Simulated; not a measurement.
# Sr2PdO2, r2SCAN: a self-consistent calculation at fixed positions

Program: an electronic-structure code (development build), plane waves with its own PAW datasets. The cell is a crystal's, with a point defect. It was generated, and needn't be a real material.

## Input

Lengths are in Å, energies in eV and positions fractional. Keys for the starting density, mixing and convergence are left out.

```yaml
crystal:
  lattice:
    - [-0.058257, 3.643733, -0.049342]
    - [4.052302, -0.06526, -0.159899]
    - [2.255599, 1.878621, -6.723618]
  atoms:
    - { symbol: Sr, position: [0.358911, 0.348646, 0.298968] }
    - { symbol: Sr, position: [0.62749, 0.656476, 0.713887] }
    - { symbol: Pd, position: [0.925789, 0.962677, 0.008817] }
    - { symbol: O, position: [0.978818, 0.493937, 0.029473] }
    - { symbol: O, position: [0.081788, 0.127161, 0.690162] }
kpoints:
  mp_grid: { grid: [5, 5, 3], shift: [0.0, 0.0, 0.5] }
magnetization:
  spin_polarized: false
scf:
  occupations: { method: methfessel_paxton, width: 0.0257 }
  lower_state_search: "off"
hamiltonian:
  pseudopotentials: { kind: paw }
  xc: r2scan
basis:
  ecutwfc: 500
```

## Result

- Free energy: -15236.2910 eV per cell, -3047.2582 eV per atom (its zero depends on the PAW datasets)
- Energy extrapolated to zero smearing: -15236.2910 eV per cell
- Valence electrons: 50
- k-points at the start of the run: 38
- Spin: not polarised

Electrons near each atom are the smooth valence density's integral over a sphere (radii in Å: Sr 1.40, Pd 1.40, O 0.95). The spheres may overlap, only waves up to 11 Å⁻¹ are summed, and the values aren't ionic charges.

| Atom | Electrons |
|---|---|
| Sr 1 | 8.10 |
| Sr 2 | 8.05 |
| Pd 3 | 17.56 |
| O 4 | 5.73 |
| O 5 | 5.63 |

Long-wave Fourier components of the smooth valence density, as its integral over the cell times exp(-iG·r), in electrons:

| h k l | d, Å | Re | Im |
|---|---|---|---|
| 0 0 1 | 6.602 | 15.6 | 3.51 |
| 0 1 1 | 3.953 | 2.98 | 8.42 |
| 0 1 0 | 3.781 | 5.10 | -0.56 |
| 1 0 1 | 3.537 | 11.5 | 9.88 |
| 1 0 0 | 3.484 | 13.4 | 3.72 |
| 0 0 2 | 3.301 | 4.25 | -5.92 |
| 0 1 2 | 3.101 | 11.5 | 2.17 |
| 0 1 -1 | 2.866 | 10.6 | 0.89 |
| 1 0 2 | 2.846 | 18.6 | 1.32 |
| 1 0 -1 | 2.766 | 17.4 | 4.74 |
| 1 -1 0 | 2.752 | 18.8 | 3.82 |
| 1 1 1 | 2.661 | 15.6 | 8.80 |
| 1 -1 -1 | 2.569 | 4.26 | -2.23 |
| 1 1 2 | 2.533 | -1.21 | 8.44 |

This state isn't known to be the ground state.
